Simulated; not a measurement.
# Tl4Sn4PCa3Cl3, RPBE: a self-consistent calculation at fixed positions

Program: an electronic-structure code (development build), plane waves with its own PAW datasets. The cell is a stack of two films. It was generated, and needn't be a real material.

## Input

Lengths are in Å, energies in eV and positions fractional. Keys for the starting density, mixing and convergence are left out.

```yaml
crystal:
  lattice:
    - [5.328444, -0.024192, 0.016793]
    - [-0.024192, 5.347903, -0.047007]
    - [0.046082, -0.128996, 14.321487]
  atoms:
    - { symbol: Tl, position: [0.678923, 0.220749, 0.073117] }
    - { symbol: Tl, position: [0.664081, 0.256432, 0.337853] }
    - { symbol: Sn, position: [0.195895, 0.248308, 0.200137] }
    - { symbol: Sn, position: [0.175123, 0.263141, 0.466737] }
    - { symbol: Sn, position: [0.698081, 0.739416, 0.201096] }
    - { symbol: Sn, position: [0.687643, 0.774873, 0.467183] }
    - { symbol: Tl, position: [0.183828, 0.766216, 0.069338] }
    - { symbol: Tl, position: [0.177728, 0.755103, 0.330813] }
    - { symbol: P, position: [0.567086, 0.190858, 0.86538] }
    - { symbol: Ca, position: [0.54491, 0.20226, 0.656605] }
    - { symbol: Ca, position: [0.065952, 0.201685, 0.860508] }
    - { symbol: Ca, position: [0.549344, 0.699785, 0.859261] }
    - { symbol: Cl, position: [0.060194, 0.704503, 0.857801] }
    - { symbol: Cl, position: [0.5472, 0.675517, 0.642928] }
    - { symbol: Cl, position: [0.041533, 0.198013, 0.648473] }
kpoints:
  mp_grid: { grid: [4, 4, 2], shift: [0.0, 0.5, 0.0] }
magnetization:
  spin_polarized: false
scf:
  occupations: { method: fermi_dirac, width: 0.044 }
  lower_state_search: "off"
hamiltonian:
  pseudopotentials: { kind: paw }
  xc: rpbe
basis:
  ecutwfc: 420
```

## Result

- Free energy: -79448.9667 eV per cell, -5296.5978 eV per atom (its zero depends on the PAW datasets)
- Energy extrapolated to zero smearing: -79448.9523 eV per cell
- Valence electrons: 164
- k-points at the start of the run: 16
- Spin: not polarised

Electrons near each atom are the smooth valence density's integral over a sphere (radii in Å: Tl 1.40, Sn 1.40, P 1.39, Ca 1.40, Cl 1.28). The spheres may overlap, only waves up to 11 Å⁻¹ are summed, and the values aren't ionic charges.

| Atom | Electrons |
|---|---|
| Tl 1 | 11.27 |
| Tl 2 | 11.29 |
| Sn 3 | 12.13 |
| Sn 4 | 12.09 |
| Sn 5 | 12.12 |
| Sn 6 | 12.09 |
| Tl 7 | 11.27 |
| Tl 8 | 11.29 |
| P 9 | 4.65 |
| Ca 10 | 8.51 |
| Ca 11 | 8.56 |
| Ca 12 | 8.56 |
| Cl 13 | 6.35 |
| Cl 14 | 6.31 |
| Cl 15 | 6.30 |

Long-wave Fourier components of the smooth valence density, as its integral over the cell times exp(-iG·r), in electrons:

| h k l | d, Å | Re | Im |
|---|---|---|---|
| 0 0 1 | 14.320 | -2.22 | -21.6 |
| 0 0 2 | 7.160 | -6.07 | 5.12 |
| 0 1 0 | 5.347 | 4.40 | -6.12 |
| 1 0 0 | 5.328 | -6.22 | 0.98 |
| 0 1 -1 | 5.039 | -4.18 | 5.25 |
| 1 0 1 | 5.004 | 3.38 | -7.19 |
| 1 0 -1 | 4.984 | 5.75 | 1.56 |
| 0 1 1 | 4.980 | 5.75 | 5.92 |
| 0 0 3 | 4.773 | -15.0 | -2.28 |
| 0 1 -2 | 4.321 | 10.1 | 4.88 |
| 1 0 2 | 4.287 | 5.51 | 7.53 |
| 1 0 -2 | 4.262 | -0.78 | -7.08 |
| 0 1 2 | 4.248 | -5.53 | -1.16 |
| 1 -1 0 | 3.791 | 9.95 | 6.84 |

This state isn't known to be the ground state.
